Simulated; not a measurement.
# F6CdSn, PBE: a self-consistent calculation at fixed positions

Program: an electronic-structure code (development build), plane waves with its own PAW datasets. The cell is strained, with displaced atoms. It was generated, and needn't be a real material.

## Input

Lengths are in Å, energies in eV and positions fractional. Keys for the starting density, mixing and convergence are left out.

```yaml
crystal:
  lattice:
    - [5.324162, 0.022073, -0.024813]
    - [-2.642965, 4.568044, 0.010198]
    - [-0.035031, -3.055008, 4.752404]
  atoms:
    - { symbol: F, position: [0.478658, 0.320891, 0.277184] }
    - { symbol: F, position: [0.998729, 0.388335, 0.201123] }
    - { symbol: F, position: [0.791698, 0.796772, 0.232683] }
    - { symbol: F, position: [0.575662, 0.820987, 0.78908] }
    - { symbol: F, position: [0.98789, 0.557661, 0.750718] }
    - { symbol: F, position: [0.171228, 0.162919, 0.764076] }
    - { symbol: Cd, position: [0.523141, 0.022795, 0.488393] }
    - { symbol: Sn, position: [0.986119, 0.992704, 0.999087] }
kpoints:
  mp_grid: { grid: [4, 5, 4], shift: [0.5, 0.5, 0.5] }
magnetization:
  spin_polarized: false
scf:
  occupations: { method: fermi_dirac }
  lower_state_search: "off"
hamiltonian:
  pseudopotentials: { kind: paw }
  xc: pbe
basis:
  ecutwfc: 420
```

## Result

- Free energy: -19129.1336 eV per cell, -2391.1417 eV per atom (its zero depends on the PAW datasets)
- Energy extrapolated to zero smearing: -19129.1336 eV per cell
- Valence electrons: 76
- k-points at the start of the run: 40
- Spin: not polarised

Electrons near each atom are the smooth valence density's integral over a sphere (radii in Å: F 0.96, Cd 1.40, Sn 1.40). The spheres may overlap, only waves up to 11 Å⁻¹ are summed, and the values aren't ionic charges.

| Atom | Electrons |
|---|---|
| F 1 | 6.62 |
| F 2 | 6.78 |
| F 3 | 6.67 |
| F 4 | 6.70 |
| F 5 | 6.67 |
| F 6 | 6.71 |
| Cd 7 | 18.26 |
| Sn 8 | 12.89 |

Long-wave Fourier components of the smooth valence density, as its integral over the cell times exp(-iG·r), in electrons:

| h k l | d, Å | Re | Im |
|---|---|---|---|
| 0 0 1 | 4.751 | -2.19 | -0.91 |
| 1 0 0 | 4.383 | -0.42 | 6.32 |
| 1 -1 0 | 4.375 | -0.20 | 2.73 |
| 0 1 -1 | 4.361 | 0.54 | -0.35 |
| 1 0 -1 | 3.891 | 19.1 | -3.83 |
| 0 1 0 | 3.851 | 19.1 | -2.97 |
| 1 -1 1 | 3.843 | 19.7 | 0.91 |
| 1 -1 -1 | 2.824 | 23.4 | 5.96 |
| 0 1 -2 | 2.813 | 24.8 | -5.44 |
| 1 0 1 | 2.810 | 28.4 | 2.63 |
| 2 -1 0 | 2.662 | 8.59 | -0.47 |
| 1 1 -1 | 2.658 | 5.32 | -1.23 |
| 1 -2 1 | 2.639 | 5.50 | 6.54 |
| 1 0 -2 | 2.435 | -9.27 | 7.90 |

This state isn't known to be the ground state.
